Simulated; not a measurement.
# Mg8Ca4, r2SCAN: a self-consistent calculation at fixed positions

Program: an electronic-structure code (development build), plane waves with its own PAW datasets. The cell is a slab in vacuum. It was generated, and needn't be a real material.

## Input

Lengths are in Å, energies in eV and positions fractional. Keys for the starting density, mixing and convergence are left out.

```yaml
crystal:
  lattice:
    - [6.485517, 0.0, 0.0]
    - [3.211095, 5.604369, 0.0]
    - [0.0, 0.0, 25.73497705]
  atoms:
    - { symbol: Mg, position: [0.962834, 0.066495, 0.63837842] }
    - { symbol: Mg, position: [0.017975, 0.966862, 0.44448777] }
    - { symbol: Mg, position: [0.786428, 0.846149, 0.33555329] }
    - { symbol: Mg, position: [0.145167, 0.704864, 0.51510842] }
    - { symbol: Mg, position: [0.28444, 0.866306, 0.33028978] }
    - { symbol: Mg, position: [0.12664, 0.211096, 0.52926573] }
    - { symbol: Mg, position: [0.79644, 0.340231, 0.33397471] }
    - { symbol: Mg, position: [0.665746, 0.158326, 0.54692498] }
    - { symbol: Ca, position: [0.274406, 0.370267, 0.66971022] }
    - { symbol: Ca, position: [0.72001, 0.573814, 0.46458112] }
    - { symbol: Ca, position: [0.30545, 0.360883, 0.39801069] }
    - { symbol: Ca, position: [0.632759, 0.659799, 0.59702282] }
kpoints:
  mp_grid: { grid: [3, 3, 1], shift: [0.0, 0.0, 0.0] }
magnetization:
  spin_polarized: false
scf:
  occupations: { method: fermi_dirac }
  lower_state_search: "off"
hamiltonian:
  pseudopotentials: { kind: paw }
  xc: r2scan
efield:
  axis: 3
  dipole_correction: true
basis:
  ecutwfc: 500
```

## Result

- Free energy: -22694.1787 eV per cell, -1891.1816 eV per atom (its zero depends on the PAW datasets)
- Energy extrapolated to zero smearing: -22694.0172 eV per cell
- Valence electrons: 120
- k-points at the start of the run: 5
- Spin: not polarised

Electrons near each atom are the smooth valence density's integral over a sphere (radii in Å: Mg 1.40, Ca 1.40). The spheres may overlap, only waves up to 11 Å⁻¹ are summed, and the values aren't ionic charges.

| Atom | Electrons |
|---|---|
| Mg 1 | 8.73 |
| Mg 2 | 8.91 |
| Mg 3 | 8.73 |
| Mg 4 | 8.91 |
| Mg 5 | 8.73 |
| Mg 6 | 8.83 |
| Mg 7 | 8.74 |
| Mg 8 | 8.80 |
| Ca 9 | 8.22 |
| Ca 10 | 8.35 |
| Ca 11 | 8.29 |
| Ca 12 | 8.30 |

Long-wave Fourier components of the smooth valence density, as its integral over the cell times exp(-iG·r), in electrons:

| h k l | d, Å | Re | Im |
|---|---|---|---|
| 0 0 1 | 25.735 | -90.3 | -9.77 |
| 0 0 2 | 12.867 | 27.6 | 7.36 |
| 0 0 3 | 8.578 | 15.8 | 5.74 |
| 0 0 4 | 6.434 | -13.9 | -16.1 |
| 1 0 0 | 5.627 | 16.3 | 2.27 |
| 0 1 0 | 5.604 | 5.17 | -4.47 |
| 1 1 0 | 5.600 | 13.8 | -2.88 |
| 1 0 1 | 5.497 | -8.34 | -2.17 |
| 1 0 -1 | 5.497 | -19.0 | -1.24 |
| 0 1 1 | 5.476 | 6.70 | 0.19 |
| 0 1 -1 | 5.476 | -13.2 | 6.24 |
| 1 1 1 | 5.472 | -16.0 | -0.67 |
| 1 1 -1 | 5.472 | -6.23 | 4.15 |
| 1 0 2 | 5.156 | 6.44 | 1.37 |

This state isn't known to be the ground state.
